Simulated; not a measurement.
# Tb2Se2, a composed functional: a self-consistent calculation at fixed positions

Program: an electronic-structure code (development build), plane waves with its own PAW datasets. The cell matches entry 9008739 of the Crystallography Open Database, at 0.993 times its volume per atom.

## Input

Lengths are in Å, energies in eV and positions fractional. Keys for the starting density, mixing and convergence are left out.

```yaml
crystal:
  lattice:
    - [2.863342, 2.863342, 5.726684]
    - [5.726684, 2.863342, 2.863342]
    - [2.863342, 5.726684, 2.863342]
  atoms:
    - { symbol: Tb, position: [0.0, 0.0, 0.0], spin: 6.0 }
    - { symbol: Tb, position: [0.5, 0.5, 0.5], spin: -6.0 }
    - { symbol: Se, position: [0.25, 0.25, 0.25] }
    - { symbol: Se, position: [0.75, 0.75, 0.75] }
kpoints:
  mp_grid: { grid: [5, 5, 5], shift: [0.0, 0.0, 0.0] }
magnetization:
  spin_polarized: true
scf:
  occupations: { method: fermi_dirac }
hamiltonian:
  pseudopotentials: { kind: paw }
  xc: { exchange: r2scan, correlation: pbe }
basis:
  ecutwfc: 500
```

## Result

- Free energy: -30874.4554 eV per cell, -7718.6138 eV per atom (its zero depends on the PAW datasets)
- Energy extrapolated to zero smearing: -30874.3874 eV per cell
- Valence electrons: 70
- k-points at the start of the run: 19
- Spin: collinear
- Total spin moment of the cell: about 0.0 μB

Electrons near each atom are the smooth valence density's integral over a sphere (radii in Å: Tb 1.40, Se 1.40). The spheres may overlap, only waves up to 11 Å⁻¹ are summed, and the values aren't ionic charges. The spin moments are the program's own, from other spheres that don't overlap.

| Atom | Electrons | Spin moment, μB |
|---|---|---|
| Tb 1 | 16.76 | 5.87 |
| Tb 2 | 16.76 | -5.87 |
| Se 3 | 15.34 | 0.00 |
| Se 4 | 15.34 | 0.00 |

Long-wave Fourier components of the smooth valence density, as its integral over the cell times exp(-iG·r), in electrons:

| h k l | d, Å | Re | Im |
|---|---|---|---|
| 0 1 1 | 3.306 | 1.51 | 0.00 |
| 1 0 1 | 3.306 | 1.51 | 0.00 |
| 1 1 0 | 3.306 | 1.51 | 0.00 |
| 2 2 2 | 3.306 | 1.53 | 0.00 |
| 1 1 2 | 2.863 | 43.4 | 0.00 |
| 1 2 1 | 2.863 | 43.4 | 0.00 |
| 2 1 1 | 2.863 | 43.4 | 0.00 |
| 0 1 -1 | 2.025 | 31.3 | 0.00 |
| 1 0 -1 | 2.025 | 31.3 | 0.00 |
| 1 -1 0 | 2.025 | 31.3 | 0.00 |
| 2 3 3 | 2.025 | 31.3 | 0.00 |
| 3 2 3 | 2.025 | 31.3 | 0.00 |
| 3 3 2 | 2.025 | 31.3 | 0.00 |
| 2 3 1 | 1.727 | -0.91 | 0.00 |

This state isn't known to be the ground state. An open f shell has many self-consistent states, and a run often ends in a higher one.
